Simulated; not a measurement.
# WRb2Br6, r2SCAN: a self-consistent calculation at fixed positions

Program: an electronic-structure code (development build), plane waves with its own PAW datasets. The cell is a known structure type with other elements put in, at an estimated volume. It was generated, and needn't be a real material.

## Input

Lengths are in Å, energies in eV and positions fractional. Keys for the starting density, mixing and convergence are left out.

```yaml
crystal:
  lattice:
    - [0.0, 5.111336, 5.111336]
    - [5.111336, 0.0, 5.111336]
    - [5.111336, 5.111336, 0.0]
  atoms:
    - { symbol: W, position: [0.0, 0.0, 0.0] }
    - { symbol: Rb, position: [0.25, 0.25, 0.25] }
    - { symbol: Rb, position: [0.75, 0.75, 0.75] }
    - { symbol: Br, position: [0.237, 0.763, 0.763] }
    - { symbol: Br, position: [0.763, 0.237, 0.763] }
    - { symbol: Br, position: [0.763, 0.237, 0.237] }
    - { symbol: Br, position: [0.237, 0.763, 0.237] }
    - { symbol: Br, position: [0.763, 0.763, 0.237] }
    - { symbol: Br, position: [0.237, 0.237, 0.763] }
kpoints:
  mp_grid: { grid: [3, 3, 3], shift: [0.0, 0.0, 0.0] }
magnetization:
  spin_polarized: false
scf:
  occupations: { method: cold, width: 0.0219 }
  lower_state_search: "off"
hamiltonian:
  pseudopotentials: { kind: paw }
  xc: r2scan
basis:
  ecutwfc: 500
```

## Result

- Free energy: -33720.5867 eV per cell, -3746.7319 eV per atom (its zero depends on the PAW datasets)
- Energy extrapolated to zero smearing: -33720.5865 eV per cell
- Valence electrons: 74
- k-points at the start of the run: 4
- Spin: not polarised

Electrons near each atom are the smooth valence density's integral over a sphere (radii in Å: W 1.40, Rb 1.40, Br 1.40). The spheres may overlap, only waves up to 11 Å⁻¹ are summed, and the values aren't ionic charges.

| Atom | Electrons |
|---|---|
| W 1 | 12.66 |
| Rb 2 | 7.45 |
| Rb 3 | 7.45 |
| Br 4 | 6.23 |
| Br 5 | 6.23 |
| Br 6 | 6.23 |
| Br 7 | 6.23 |
| Br 8 | 6.23 |
| Br 9 | 6.23 |

Long-wave Fourier components of the smooth valence density, as its integral over the cell times exp(-iG·r), in electrons:

| h k l | d, Å | Re | Im |
|---|---|---|---|
| 0 0 1 | 5.902 | 14.2 | 0.00 |
| 0 1 0 | 5.902 | 14.2 | 0.00 |
| 1 0 0 | 5.902 | 14.2 | 0.00 |
| 1 1 1 | 5.902 | 14.2 | 0.00 |
| 0 1 1 | 5.111 | 8.26 | 0.00 |
| 1 0 1 | 5.111 | 8.26 | 0.00 |
| 1 1 0 | 5.111 | 8.26 | 0.00 |
| 0 1 -1 | 3.614 | 11.4 | 0.00 |
| 1 0 -1 | 3.614 | 11.4 | 0.00 |
| 1 1 2 | 3.614 | 11.4 | 0.00 |
| 1 -1 0 | 3.614 | 11.4 | 0.00 |
| 1 2 1 | 3.614 | 11.4 | 0.00 |
| 2 1 1 | 3.614 | 11.4 | 0.00 |
| 0 1 2 | 3.082 | 7.02 | 0.00 |

This state isn't known to be the ground state.
